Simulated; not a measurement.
# SrV, a composed functional: a self-consistent calculation at fixed positions

Program: an electronic-structure code (development build), plane waves with its own PAW datasets. The cell is a known structure type with other elements put in, at an estimated volume. It was generated, and needn't be a real material.

## Input

Lengths are in Å, energies in eV and positions fractional. Keys for the starting density, mixing and convergence are left out.

```yaml
crystal:
  lattice:
    - [3.607495, 0.0, 0.0]
    - [0.0, 3.607495, 0.0]
    - [0.0, 0.0, 3.607495]
  atoms:
    - { symbol: Sr, position: [0.0, 0.0, 0.0] }
    - { symbol: V, position: [0.5, 0.5, 0.5] }
kpoints:
  mp_grid: { grid: [3, 3, 3], shift: [0, 0, 0] }
magnetization:
  spin_polarized: false
scf:
  occupations: { method: fermi_dirac, width: 0.0174 }
hamiltonian:
  pseudopotentials: { kind: paw }
  xc:
    exchange: pbe
    correlation: pbe
    exx: { coeff: 0.297, omega: 0.209 }
basis:
  ecutwfc: 420
```

## Result

The hybrid ran on the mesh above. Its free energy and density were then corrected to a 5×5×5 mesh, by adding the change that a PBE run showed between the two meshes.

- Free energy: -6454.3386 eV per cell, -3227.1693 eV per atom (its zero depends on the PAW datasets)
- Valence electrons: 23
- k-points at the start of the run: 4
- Spin: not polarised

Electrons near each atom are the smooth valence density's integral over a sphere (radii in Å: Sr 1.40, V 1.40). The spheres may overlap, only waves up to 11 Å⁻¹ are summed, and the values aren't ionic charges.

| Atom | Electrons |
|---|---|
| Sr 1 | 8.22 |
| V 2 | 11.80 |

Long-wave Fourier components of the smooth valence density, as its integral over the cell times exp(-iG·r), in electrons:

| h k l | d, Å | Re | Im |
|---|---|---|---|
| 0 0 1 | 3.607 | -3.73 | 0.00 |
| 0 1 0 | 3.607 | -3.73 | 0.00 |
| 1 0 0 | 3.607 | -3.73 | 0.00 |
| 0 1 1 | 2.551 | 10.9 | 0.00 |
| 0 1 -1 | 2.551 | 10.9 | 0.00 |
| 1 0 1 | 2.551 | 10.9 | 0.00 |
| 1 0 -1 | 2.551 | 10.9 | 0.00 |
| 1 1 0 | 2.551 | 10.9 | 0.00 |
| 1 -1 0 | 2.551 | 10.9 | 0.00 |
| 1 1 1 | 2.083 | -3.22 | 0.00 |
| 1 1 -1 | 2.083 | -3.22 | 0.00 |
| 1 -1 1 | 2.083 | -3.22 | 0.00 |
| 1 -1 -1 | 2.083 | -3.22 | 0.00 |
| 0 0 2 | 1.804 | 7.12 | 0.00 |

A later search on this cell and these settings reached a state 97 meV per atom lower, so the state above isn't the ground state.
